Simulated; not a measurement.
# C6Sc2Al6, PBE: a self-consistent calculation at fixed positions

Program: an electronic-structure code (development build), plane waves with its own PAW datasets. The cell matches entry 1541065 of the Crystallography Open Database, at 1.039 times its volume per atom.

## Input

Lengths are in Å, energies in eV and positions fractional. Keys for the starting density, mixing and convergence are left out.

```yaml
crystal:
  lattice:
    - [3.398283, 0.0, 0.0]
    - [-1.699142, 2.943004, 0.0]
    - [0.0, 0.0, 16.992429]
  atoms:
    - { symbol: C, position: [0.3333, 0.6667, 0.25] }
    - { symbol: C, position: [0.6666, 0.3333, 0.75] }
    - { symbol: C, position: [0.3333, 0.6667, 0.5876] }
    - { symbol: C, position: [0.6666, 0.3333, 0.0876] }
    - { symbol: C, position: [0.3333, 0.6667, 0.9124] }
    - { symbol: C, position: [0.6667, 0.3334, 0.4124] }
    - { symbol: Sc, position: [0.0, 0.0, 0.0] }
    - { symbol: Sc, position: [0.0, 0.0, 0.5] }
    - { symbol: Al, position: [0.3333, 0.6667, 0.1293] }
    - { symbol: Al, position: [0.6666, 0.3333, 0.6293] }
    - { symbol: Al, position: [0.3333, 0.6667, 0.3707] }
    - { symbol: Al, position: [0.6667, 0.3334, 0.8707] }
    - { symbol: Al, position: [0.3333, 0.6667, 0.75] }
    - { symbol: Al, position: [0.6666, 0.3333, 0.25] }
kpoints:
  mp_grid: { grid: [6, 6, 1], shift: [0.0, 0.0, 0.5] }
magnetization:
  spin_polarized: false
scf:
  occupations: { method: cold, width: 0.017 }
  lower_state_search: "off"
hamiltonian:
  pseudopotentials: { kind: paw }
  xc: pbe
basis:
  ecutwfc: 420
```

## Result

- Free energy: -9007.0374 eV per cell, -643.3598 eV per atom (its zero depends on the PAW datasets)
- Energy extrapolated to zero smearing: -9007.0374 eV per cell
- Valence electrons: 64
- k-points at the start of the run: 20
- Spin: not polarised

Electrons near each atom are the smooth valence density's integral over a sphere (radii in Å: C 1.06, Sc 1.40, Al 1.40). The spheres may overlap, only waves up to 11 Å⁻¹ are summed, and the values aren't ionic charges.

| Atom | Electrons |
|---|---|
| C 1 | 4.11 |
| C 2 | 4.11 |
| C 3 | 3.82 |
| C 4 | 3.82 |
| C 5 | 3.82 |
| C 6 | 3.82 |
| Sc 7 | 9.67 |
| Sc 8 | 9.67 |
| Al 9 | 2.74 |
| Al 10 | 2.74 |
| Al 11 | 2.74 |
| Al 12 | 2.74 |
| Al 13 | 2.86 |
| Al 14 | 2.86 |

Long-wave Fourier components of the smooth valence density, as its integral over the cell times exp(-iG·r), in electrons:

| h k l | d, Å | Re | Im |
|---|---|---|---|
| 0 0 2 | 8.496 | 14.0 | 0.00 |
| 0 0 4 | 4.248 | 12.5 | 0.00 |
| 0 1 0 | 2.943 | 3.61 | 0.00 |
| 1 -1 0 | 2.943 | 3.61 | 0.00 |
| 1 0 0 | 2.943 | 3.61 | 0.00 |
| 0 1 1 | 2.900 | 0.28 | 0.00 |
| 0 1 -1 | 2.900 | -0.27 | 0.00 |
| 1 -1 1 | 2.900 | 0.27 | 0.00 |
| 1 -1 -1 | 2.900 | -0.27 | 0.00 |
| 1 0 1 | 2.900 | -0.27 | 0.00 |
| 1 0 -1 | 2.900 | 0.27 | 0.00 |
| 0 0 6 | 2.832 | -2.67 | 0.00 |
| 0 1 2 | 2.781 | 12.5 | 0.00 |
| 0 1 -2 | 2.781 | 12.5 | 0.00 |

This state isn't known to be the ground state.
